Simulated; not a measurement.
# Sn2Lu2Au2, a composed functional: a self-consistent calculation at fixed positions

Program: an electronic-structure code (development build), plane waves with its own PAW datasets. The cell is strained, with displaced atoms. It was generated, and needn't be a real material.

## Input

Lengths are in Å, energies in eV and positions fractional. Keys for the starting density, mixing and convergence are left out.

```yaml
crystal:
  lattice:
    - [-3.243111, -0.112371, 3.474558]
    - [3.099364, 0.009531, 3.330812]
    - [0.121902, 6.620962, -0.102839]
  atoms:
    - { symbol: Sn, position: [0.052577, 0.99897, 0.034331] }
    - { symbol: Sn, position: [0.51046, 0.53669, 0.512096] }
    - { symbol: Lu, position: [0.937285, 0.986736, 0.53801] }
    - { symbol: Lu, position: [0.470049, 0.56482, 0.998972] }
    - { symbol: Au, position: [0.077987, 0.50895, 0.227266] }
    - { symbol: Au, position: [0.49487, 0.070421, 0.732813] }
kpoints:
  mp_grid: { grid: [4, 4, 3], shift: [0.0, 0.0, 0.0] }
magnetization:
  spin_polarized: false
scf:
  occupations: { method: tetrahedron }
  lower_state_search: "off"
hamiltonian:
  pseudopotentials: { kind: paw }
  xc:
    exchange: { pbe: { weight: 1.0, kappa: 0.727, mu: 0.2002 } }
    correlation: pbesol
basis:
  ecutwfc: 420
```

## Result

- Free energy: -67732.9729 eV per cell, -11288.8288 eV per atom (its zero depends on the PAW datasets)
- Valence electrons: 116
- k-points at the start of the run: 26
- Spin: not polarised

Electrons near each atom are the smooth valence density's integral over a sphere (radii in Å: Sn 1.40, Lu 1.40, Au 1.40). The spheres may overlap, only waves up to 11 Å⁻¹ are summed, and the values aren't ionic charges.

| Atom | Electrons |
|---|---|
| Sn 1 | 12.49 |
| Sn 2 | 12.47 |
| Lu 3 | 22.97 |
| Lu 4 | 23.08 |
| Au 5 | 18.17 |
| Au 6 | 18.16 |

Long-wave Fourier components of the smooth valence density, as the integral over the cell of the density times exp(-iG·r), in electrons:

| h k l | d, Å | Re | Im |
|---|---|---|---|
| 0 0 1 | 6.615 | 1.00 | 3.91 |
| 1 0 0 | 4.737 | -3.67 | -6.52 |
| 0 1 0 | 4.538 | 0.45 | 6.78 |
| 1 0 -1 | 3.942 | -5.62 | 9.41 |
| 1 0 1 | 3.767 | -22.8 | -39.9 |
| 0 1 1 | 3.754 | -14.6 | 32.4 |
| 0 1 -1 | 3.731 | -26.7 | -23.0 |
| 1 1 0 | 3.399 | 28.5 | 10.8 |
| 0 0 2 | 3.308 | 26.5 | -19.4 |
| 1 -1 0 | 3.167 | 25.9 | 13.5 |
| 1 1 -1 | 3.060 | 2.39 | -13.2 |
| 1 1 1 | 2.988 | 0.69 | -9.23 |
| 1 -1 -1 | 2.898 | -10.4 | -1.16 |
| 1 -1 1 | 2.817 | 5.14 | 4.84 |

This state isn't known to be the ground state.
